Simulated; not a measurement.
# CaO, LDA with spin-orbit coupling: a self-consistent calculation at fixed positions

Program: an electronic-structure code (development build), plane waves with its own PAW datasets. The cell matches entry 9006734 of the Crystallography Open Database, at 1.020 times its volume per atom.

## Input

Lengths are in Å, energies in eV and positions fractional. Keys for the starting density, mixing and convergence are left out.

```yaml
crystal:
  lattice:
    - [0.0, 2.47372271, 2.47372271]
    - [2.47372271, 0.0, 2.47372271]
    - [2.47372271, 2.47372271, 0.0]
  atoms:
    - { symbol: Ca, position: [0.0, 0.0, 0.0] }
    - { symbol: O, position: [0.5, 0.5, 0.5] }
kpoints:
  mp_grid: { grid: [6, 6, 6], shift: [0.0, 0.0, 0.0] }
magnetization:
  noncollinear: true
  spin_orbit: true
scf:
  occupations: { method: cold, width: 0.0487 }
hamiltonian:
  pseudopotentials: { kind: paw_fr }
  xc: lda
basis:
  ecutwfc: 420
```

## Result

- Free energy: -2331.4631 eV per cell, -1165.7316 eV per atom (its zero depends on the PAW datasets)
- Energy extrapolated to zero smearing: -2331.4631 eV per cell
- Valence electrons: 16
- k-points at the start of the run: 16
- Spin: spinor wavefunctions, with every site's spin moment under 0.01 μB

Electrons near each atom are the smooth valence density's integral over a sphere (radii in Å: Ca 1.40, O 0.95). The spheres may overlap, only waves up to 11 Å⁻¹ are summed, and the values aren't ionic charges.

| Atom | Electrons |
|---|---|
| Ca 1 | 8.56 |
| O 2 | 5.58 |

Long-wave Fourier components of the smooth valence density, as its integral over the cell times exp(-iG·r), in electrons:

| h k l | d, Å | Re | Im |
|---|---|---|---|
| 0 0 1 | 2.856 | 1.01 | 0.00 |
| 0 1 0 | 2.856 | 1.01 | 0.00 |
| 1 0 0 | 2.856 | 1.01 | 0.00 |
| 1 1 1 | 2.856 | 1.01 | 0.00 |
| 0 1 1 | 2.474 | 8.61 | 0.00 |
| 1 0 1 | 2.474 | 8.61 | 0.00 |
| 1 1 0 | 2.474 | 8.61 | 0.00 |
| 0 1 -1 | 1.749 | 5.18 | 0.00 |
| 1 0 -1 | 1.749 | 5.18 | 0.00 |
| 1 1 2 | 1.749 | 5.18 | 0.00 |
| 1 -1 0 | 1.749 | 5.18 | 0.00 |
| 1 2 1 | 1.749 | 5.18 | 0.00 |
| 2 1 1 | 1.749 | 5.18 | 0.00 |
| 0 1 2 | 1.492 | 0.27 | 0.00 |

This state isn't known to be the ground state.
